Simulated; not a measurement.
# O7Be4Te, a composed functional: a self-consistent calculation at fixed positions

Program: an electronic-structure code (development build), plane waves with its own PAW datasets. The cell is a known structure type with other elements put in, at an estimated volume, with no exact symmetry. It was generated, and needn't be a real material.

## Input

Lengths are in Å, energies in eV and positions fractional. Keys for the starting density, mixing and convergence are left out.

```yaml
crystal:
  lattice:
    - [0.00328967, 3.85534998, 3.86074908]
    - [3.85202769, 0.00334799, 3.86069076]
    - [3.85440302, 3.85766798, 0.00097168]
  atoms:
    - { symbol: O, position: [0.763387, 0.738217, 0.751188] }
    - { symbol: O, position: [0.741882, 0.268412, 0.240285] }
    - { symbol: O, position: [0.762967, 0.248486, 0.741096] }
    - { symbol: O, position: [0.238595, 0.744327, 0.742575] }
    - { symbol: O, position: [0.257105, 0.747599, 0.259427] }
    - { symbol: O, position: [0.73871, 0.743214, 0.248453] }
    - { symbol: O, position: [0.25997, 0.23793, 0.752048] }
    - { symbol: Be, position: [0.630491, 0.626796, 0.622614] }
    - { symbol: Be, position: [0.127987, 0.615079, 0.615093] }
    - { symbol: Be, position: [0.62625, 0.631039, 0.122725] }
    - { symbol: Be, position: [0.633021, 0.11354, 0.639578] }
    - { symbol: Te, position: [0.990812, 0.009352, 0.001186] }
kpoints:
  mp_grid: { grid: [4, 4, 4], shift: [0.0, 0.0, 0.0] }
magnetization:
  spin_polarized: false
scf:
  occupations: { method: fermi_dirac }
  lower_state_search: "off"
hamiltonian:
  pseudopotentials: { kind: paw }
  xc:
    exchange: { pbe: { weight: 1.0, kappa: 0.876, mu: 0.2426 } }
    correlation: pbe
basis:
  ecutwfc: 420
```

## Result

- Free energy: -11370.4120 eV per cell, -947.5343 eV per atom (its zero depends on the PAW datasets)
- Energy extrapolated to zero smearing: -11370.4114 eV per cell
- Valence electrons: 66
- k-points at the start of the run: 36
- Spin: not polarised

Electrons near each atom are the smooth valence density's integral over a sphere (radii in Å: O 0.95, Be 1.31, Te 1.40). The spheres may overlap, only waves up to 11 Å⁻¹ are summed, and the values aren't ionic charges.

| Atom | Electrons |
|---|---|
| O 1 | 5.93 |
| O 2 | 5.85 |
| O 3 | 5.89 |
| O 4 | 5.80 |
| O 5 | 5.84 |
| O 6 | 5.85 |
| O 7 | 5.86 |
| Be 8 | 3.81 |
| Be 9 | 4.54 |
| Be 10 | 4.72 |
| Be 11 | 3.87 |
| Te 12 | 14.99 |

Long-wave Fourier components of the smooth valence density, as the integral over the cell of the density times exp(-iG·r), in electrons:

| h k l | d, Å | Re | Im |
|---|---|---|---|
| 1 1 1 | 4.455 | 8.38 | -6.90 |
| 0 0 1 | 4.453 | 10.0 | 6.64 |
| 1 0 0 | 4.450 | 10.4 | 7.34 |
| 0 1 0 | 4.450 | 9.30 | 6.15 |
| 1 1 0 | 3.860 | 15.7 | -0.92 |
| 1 0 1 | 3.855 | 15.6 | 2.93 |
| 0 1 1 | 3.852 | 15.9 | -0.50 |
| 2 1 1 | 2.728 | 4.07 | 1.49 |
| 0 1 -1 | 2.727 | 4.01 | -1.59 |
| 1 2 1 | 2.727 | 4.27 | -1.95 |
| 1 1 2 | 2.727 | 4.19 | -0.35 |
| 1 0 -1 | 2.726 | 4.04 | -0.36 |
| 1 -1 0 | 2.723 | 4.05 | -0.31 |
| 2 2 1 | 2.328 | 7.25 | 3.43 |

This state isn't known to be the ground state.
